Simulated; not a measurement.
# La2BSeO6, r2SCAN: a self-consistent calculation at fixed positions

Program: an electronic-structure code (development build), plane waves with its own PAW datasets. The cell is a known structure type with other elements put in, at an estimated volume. It was generated, and needn't be a real material.

## Input

Lengths are in Å, energies in eV and positions fractional. Keys for the starting density, mixing and convergence are left out.

```yaml
crystal:
  lattice:
    - [2.719426, 1.57006, 4.383809]
    - [-2.719426, 1.57006, 4.383809]
    - [0.0, -3.14012, 4.383809]
  atoms:
    - { symbol: La, position: [0.752, 0.752, 0.752] }
    - { symbol: B, position: [0.503, 0.503, 0.503] }
    - { symbol: Se, position: [0.0, 0.0, 0.0] }
    - { symbol: O, position: [0.69, 0.255, 0.789] }
    - { symbol: O, position: [0.789, 0.69, 0.255] }
    - { symbol: O, position: [0.255, 0.789, 0.69] }
    - { symbol: O, position: [0.208, 0.324, 0.735] }
    - { symbol: O, position: [0.735, 0.208, 0.324] }
    - { symbol: O, position: [0.324, 0.735, 0.208] }
    - { symbol: La, position: [0.248, 0.248, 0.248] }
kpoints:
  mp_grid: { grid: [4, 4, 4], shift: [0.0, 0.0, 0.0] }
magnetization:
  spin_polarized: false
scf:
  occupations: { method: fermi_dirac }
  lower_state_search: "off"
hamiltonian:
  pseudopotentials: { kind: paw }
  xc: r2scan
basis:
  ecutwfc: 500
```

## Result

- Free energy: -21579.2882 eV per cell, -2157.9288 eV per atom (its zero depends on the PAW datasets)
- Energy extrapolated to zero smearing: -21579.2450 eV per cell
- Valence electrons: 77
- k-points at the start of the run: 14
- Spin: not polarised

Electrons near each atom are the smooth valence density's integral over a sphere (radii in Å: La 1.40, B 1.15, Se 1.40, O 0.95). The spheres may overlap, only waves up to 11 Å⁻¹ are summed, and the values aren't ionic charges.

| Atom | Electrons |
|---|---|
| La 1 | 8.21 |
| B 2 | 2.70 |
| Se 3 | 15.58 |
| O 4 | 5.74 |
| O 5 | 5.74 |
| O 6 | 5.74 |
| O 7 | 5.73 |
| O 8 | 5.73 |
| O 9 | 5.73 |
| La 10 | 8.17 |

Long-wave Fourier components of the smooth valence density, as its integral over the cell times exp(-iG·r), in electrons:

| h k l | d, Å | Re | Im |
|---|---|---|---|
| 0 0 1 | 4.434 | 8.90 | 0.23 |
| 0 1 0 | 4.434 | 8.90 | 0.23 |
| 1 0 0 | 4.434 | 8.90 | 0.23 |
| 1 1 1 | 4.384 | 7.23 | 0.05 |
| 0 1 1 | 3.829 | 11.6 | 0.56 |
| 1 0 1 | 3.829 | 11.6 | 0.56 |
| 1 1 0 | 3.829 | 11.6 | 0.56 |
| 0 1 -1 | 2.719 | 8.46 | 0.74 |
| 1 0 -1 | 2.719 | 8.46 | -0.74 |
| 1 -1 0 | 2.719 | 8.46 | 0.74 |
| 1 1 2 | 2.696 | 10.2 | 0.44 |
| 1 2 1 | 2.696 | 10.2 | 0.44 |
| 2 1 1 | 2.696 | 10.2 | 0.44 |
| 1 1 -1 | 2.318 | 9.34 | -0.60 |

This state isn't known to be the ground state.
